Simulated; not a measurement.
# F6AsKGdCd2Ti, r2SCAN: a self-consistent calculation at fixed positions

Program: an electronic-structure code (development build), plane waves with its own PAW datasets. The cell is a stack of two films. It was generated, and needn't be a real material.

## Input

Lengths are in Å, energies in eV and positions fractional. Keys for the starting density, mixing and convergence are left out.

```yaml
crystal:
  lattice:
    - [4.746341, 0.06926, 0.005783]
    - [-0.397147, -4.76037, 0.017097]
    - [0.01108, -0.033681, 9.12264]
  atoms:
    - { symbol: F, position: [0.456595, 0.485439, 0.424959] }
    - { symbol: F, position: [0.548464, 0.249022, 0.045268] }
    - { symbol: F, position: [0.164896, 0.585573, 0.037351] }
    - { symbol: F, position: [0.931679, 0.30588, 0.317582] }
    - { symbol: F, position: [0.853647, 0.865842, 0.531155] }
    - { symbol: F, position: [0.301918, 0.971403, 0.311393] }
    - { symbol: As, position: [0.177497, 0.223574, 0.486976] }
    - { symbol: K, position: [0.737013, 0.772485, 0.168877] }
    - { symbol: Gd, position: [0.689689, 0.41797, 0.854788] }
    - { symbol: Cd, position: [0.143568, 0.419499, 0.690695] }
    - { symbol: Cd, position: [0.140114, 0.957112, 0.875552] }
    - { symbol: Ti, position: [0.702145, 0.899119, 0.697607] }
kpoints:
  mp_grid: { grid: [4, 4, 2], shift: [0.5, 0.5, 0.5] }
magnetization:
  spin_polarized: false
scf:
  occupations: { method: fermi_dirac }
  lower_state_search: standard
hamiltonian:
  pseudopotentials: { kind: paw }
  xc: r2scan
basis:
  ecutwfc: 500
```

## Result

- Free energy: -39643.5202 eV per cell, -3303.6267 eV per atom (its zero depends on the PAW datasets)
- Energy extrapolated to zero smearing: -39643.4552 eV per cell
- Valence electrons: 136
- k-points at the start of the run: 16
- Spin: not polarised

Electrons near each atom are the smooth valence density's integral over a sphere (radii in Å: F 0.96, As 1.40, K 1.40, Gd 1.40, Cd 1.40, Ti 1.40). The spheres may overlap, only waves up to 11 Å⁻¹ are summed, and the values aren't ionic charges.

| Atom | Electrons |
|---|---|
| F 1 | 6.72 |
| F 2 | 6.74 |
| F 3 | 6.67 |
| F 4 | 6.65 |
| F 5 | 6.82 |
| F 6 | 6.64 |
| As 7 | 14.62 |
| K 8 | 7.83 |
| Gd 9 | 16.24 |
| Cd 10 | 19.33 |
| Cd 11 | 18.83 |
| Ti 12 | 11.63 |

Long-wave Fourier components of the smooth valence density, as its integral over the cell times exp(-iG·r), in electrons:

| h k l | d, Å | Re | Im |
|---|---|---|---|
| 0 0 1 | 9.122 | -1.83 | 28.4 |
| 0 1 0 | 4.754 | -3.64 | -14.2 |
| 1 0 0 | 4.724 | 16.5 | -11.9 |
| 0 0 2 | 4.561 | -3.15 | 14.8 |
| 0 1 1 | 4.229 | 2.70 | 5.69 |
| 0 1 -1 | 4.203 | -2.49 | 14.2 |
| 1 0 1 | 4.200 | -4.70 | 19.9 |
| 1 0 -1 | 4.190 | -8.04 | -2.74 |
| 1 -1 0 | 3.528 | 18.1 | -0.96 |
| 0 1 2 | 3.304 | 10.4 | 1.37 |
| 1 -1 -1 | 3.294 | -16.3 | -33.9 |
| 1 -1 1 | 3.287 | -20.6 | -25.1 |
| 1 0 2 | 3.286 | 4.26 | -9.79 |
| 0 1 -2 | 3.279 | -8.33 | -13.0 |

This state isn't known to be the ground state.
